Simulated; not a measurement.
# Pb2Bi2Sn2O4, PBE: a self-consistent calculation at fixed positions

Program: an electronic-structure code (development build), plane waves with its own PAW datasets. The cell is a known structure type with other elements put in, then strained and with its atoms displaced. It was generated, and needn't be a real material.

## Input

Lengths are in Å, energies in eV and positions fractional. Keys for the starting density, mixing and convergence are left out.

```yaml
crystal:
  lattice:
    - [-5.577361, 0.009879, 0.018421]
    - [0.009787, -5.430869, 0.006222]
    - [2.768343, -0.011873, 6.180574]
  atoms:
    - { symbol: Pb, position: [0.387943, 0.77843, 0.72786] }
    - { symbol: Pb, position: [0.633472, 0.257414, 0.239463] }
    - { symbol: Bi, position: [0.078353, 0.773608, 0.150713] }
    - { symbol: Bi, position: [0.927935, 0.274355, 0.815055] }
    - { symbol: Sn, position: [0.692411, 0.735089, 0.479891] }
    - { symbol: Sn, position: [0.259833, 0.188932, 0.489881] }
    - { symbol: O, position: [0.745434, 0.998667, 0.004594] }
    - { symbol: O, position: [0.306319, 0.536144, 0.949277] }
    - { symbol: O, position: [0.216041, 0.997883, 0.988042] }
    - { symbol: O, position: [0.783577, 0.516624, 0.002386] }
kpoints:
  mp_grid: { grid: [4, 4, 3], shift: [0.5, 0.0, 0.0] }
magnetization:
  spin_polarized: false
scf:
  occupations: { method: fermi_dirac }
  lower_state_search: "off"
hamiltonian:
  pseudopotentials: { kind: paw }
  xc: pbe
basis:
  ecutwfc: 420
```

## Result

- Free energy: -62916.8818 eV per cell, -6291.6882 eV per atom (its zero depends on the PAW datasets)
- Energy extrapolated to zero smearing: -62916.7984 eV per cell
- Valence electrons: 110
- k-points at the start of the run: 24
- Spin: not polarised

Electrons near each atom are the smooth valence density's integral over a sphere (radii in Å: Pb 1.40, Bi 1.40, Sn 1.40, O 0.95). The spheres may overlap, only waves up to 11 Å⁻¹ are summed, and the values aren't ionic charges.

| Atom | Electrons |
|---|---|
| Pb 1 | 12.09 |
| Pb 2 | 11.94 |
| Bi 3 | 13.13 |
| Bi 4 | 12.78 |
| Sn 5 | 12.25 |
| Sn 6 | 12.29 |
| O 7 | 5.65 |
| O 8 | 5.57 |
| O 9 | 5.72 |
| O 10 | 5.66 |

Long-wave Fourier components of the smooth valence density, as its integral over the cell times exp(-iG·r), in electrons:

| h k l | d, Å | Re | Im |
|---|---|---|---|
| 0 0 1 | 6.190 | 9.70 | 0.88 |
| 0 1 0 | 5.431 | 4.82 | 2.58 |
| 1 0 0 | 5.098 | 0.48 | 0.26 |
| 1 0 -1 | 5.072 | 6.84 | 1.37 |
| 0 1 1 | 4.087 | -3.67 | -0.83 |
| 0 1 -1 | 4.078 | -1.27 | 2.96 |
| 1 -1 0 | 3.721 | -3.24 | -3.27 |
| 1 -1 -1 | 3.715 | 7.22 | 2.37 |
| 1 1 0 | 3.712 | 4.53 | -11.2 |
| 1 1 -1 | 3.699 | -2.54 | 10.8 |
| 1 0 1 | 3.328 | 18.9 | 1.58 |
| 1 0 -2 | 3.307 | 5.06 | -0.95 |
| 0 0 2 | 3.095 | 10.4 | 1.21 |
| 1 -1 1 | 2.838 | -37.6 | -4.72 |

This state isn't known to be the ground state.
